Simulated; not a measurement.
# TmAs2Sn2, r2SCAN: a self-consistent calculation at fixed positions

Program: an electronic-structure code (development build), plane waves with its own PAW datasets. The cell is a known structure type with other elements put in, at an estimated volume. It was generated, and needn't be a real material.

## Input

Lengths are in Å, energies in eV and positions fractional. Keys for the starting density, mixing and convergence are left out.

```yaml
crystal:
  lattice:
    - [0.0, 4.574358, 0.0]
    - [4.574358, 0.0, 0.0]
    - [2.287179, 2.287179, -5.701904]
  atoms:
    - { symbol: Tm, position: [0.0, 0.0, 0.0] }
    - { symbol: As, position: [0.75, 0.25, 0.5] }
    - { symbol: As, position: [0.25, 0.75, 0.5] }
    - { symbol: Sn, position: [0.375, 0.375, 0.25] }
    - { symbol: Sn, position: [0.625, 0.625, 0.75] }
kpoints:
  mp_grid: { grid: [4, 4, 3], shift: [0.0, 0.0, 0.5] }
magnetization:
  spin_polarized: false
scf:
  occupations: { method: fermi_dirac }
  lower_state_search: standard
hamiltonian:
  pseudopotentials: { kind: paw }
  xc: r2scan
basis:
  ecutwfc: 500
```

## Result

- Free energy: -34727.7237 eV per cell, -6945.5447 eV per atom (its zero depends on the PAW datasets)
- Energy extrapolated to zero smearing: -34727.5415 eV per cell
- Valence electrons: 81
- k-points at the start of the run: 17
- Spin: not polarised

Electrons near each atom are the smooth valence density's integral over a sphere (radii in Å: Tm 1.40, As 1.40, Sn 1.40). The spheres may overlap, only waves up to 11 Å⁻¹ are summed, and the values aren't ionic charges.

| Atom | Electrons |
|---|---|
| Tm 1 | 20.78 |
| As 2 | 14.16 |
| As 3 | 14.16 |
| Sn 4 | 12.40 |
| Sn 5 | 12.40 |

Long-wave Fourier components of the smooth valence density, as its integral over the cell times exp(-iG·r), in electrons:

| h k l | d, Å | Re | Im |
|---|---|---|---|
| 0 0 1 | 5.702 | -6.28 | 0.00 |
| 0 1 0 | 4.245 | 3.78 | 0.00 |
| 0 1 1 | 4.245 | 3.78 | 0.00 |
| 1 0 0 | 4.245 | 3.78 | 0.00 |
| 1 0 1 | 4.245 | 3.78 | 0.00 |
| 1 1 1 | 3.235 | 12.6 | 0.00 |
| 1 -1 0 | 3.235 | 12.6 | 0.00 |
| 0 1 2 | 2.924 | 26.8 | 0.00 |
| 0 1 -1 | 2.924 | 26.8 | 0.00 |
| 1 0 2 | 2.924 | 26.8 | 0.00 |
| 1 0 -1 | 2.924 | 26.8 | 0.00 |
| 0 0 2 | 2.851 | 19.3 | 0.00 |
| 1 1 0 | 2.813 | 34.5 | 0.00 |
| 1 1 2 | 2.813 | 34.5 | 0.00 |

This state isn't known to be the ground state.
